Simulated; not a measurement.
# Sr2B3, PBE: a self-consistent calculation at fixed positions

Program: an electronic-structure code (development build), plane waves with its own PAW datasets. The cell is a known structure type with other elements put in, then strained and with its atoms displaced. It was generated, and needn't be a real material.

## Input

Lengths are in Å, energies in eV and positions fractional. Keys for the starting density, mixing and convergence are left out.

```yaml
crystal:
  lattice:
    - [0.006884, 3.671586, -0.004638]
    - [3.665531, 0.006884, -0.010859]
    - [1.854416, 1.847012, -6.18519]
  atoms:
    - { symbol: Sr, position: [0.330847, 0.361052, 0.31107] }
    - { symbol: Sr, position: [0.655529, 0.681678, 0.680969] }
    - { symbol: B, position: [0.996917, 0.991867, 0.002848] }
    - { symbol: B, position: [0.144743, 0.138865, 0.710343] }
    - { symbol: B, position: [0.835365, 0.865985, 0.286375] }
kpoints:
  mp_grid: { grid: [5, 5, 3], shift: [0.0, 0.5, 0.5] }
magnetization:
  spin_polarized: false
scf:
  occupations: { method: fermi_dirac, width: 0.0541 }
  lower_state_search: "off"
hamiltonian:
  pseudopotentials: { kind: paw }
  xc: pbe
basis:
  ecutwfc: 420
```

## Result

- Free energy: -7551.1367 eV per cell, -1510.2273 eV per atom (its zero depends on the PAW datasets)
- Energy extrapolated to zero smearing: -7551.1251 eV per cell
- Valence electrons: 29
- k-points at the start of the run: 38
- Spin: not polarised

Electrons near each atom are the smooth valence density's integral over a sphere (radii in Å: Sr 1.40, B 1.15). The spheres may overlap, only waves up to 11 Å⁻¹ are summed, and the values aren't ionic charges.

| Atom | Electrons |
|---|---|
| Sr 1 | 8.35 |
| Sr 2 | 8.36 |
| B 3 | 2.69 |
| B 4 | 2.78 |
| B 5 | 2.84 |

Long-wave Fourier components of the smooth valence density, as its integral over the cell times exp(-iG·r), in electrons:

| h k l | d, Å | Re | Im |
|---|---|---|---|
| 0 0 1 | 6.177 | -5.11 | -0.23 |
| 1 0 1 | 3.522 | -2.20 | -0.26 |
| 0 1 1 | 3.520 | -2.41 | 0.72 |
| 1 0 0 | 3.517 | -2.05 | -0.08 |
| 0 1 0 | 3.508 | -1.78 | 0.85 |
| 0 0 2 | 3.089 | -7.85 | -0.44 |
| 0 1 2 | 2.746 | 7.03 | -0.70 |
| 1 0 2 | 2.744 | 7.07 | 0.54 |
| 1 0 -1 | 2.737 | 7.07 | 0.08 |
| 0 1 -1 | 2.730 | 7.02 | -1.15 |
| 1 1 1 | 2.599 | 10.9 | -0.30 |
| 1 -1 0 | 2.589 | 10.7 | 1.47 |
| 1 1 2 | 2.401 | -2.10 | 0.07 |
| 1 1 0 | 2.390 | -2.73 | 0.31 |

This state isn't known to be the ground state.
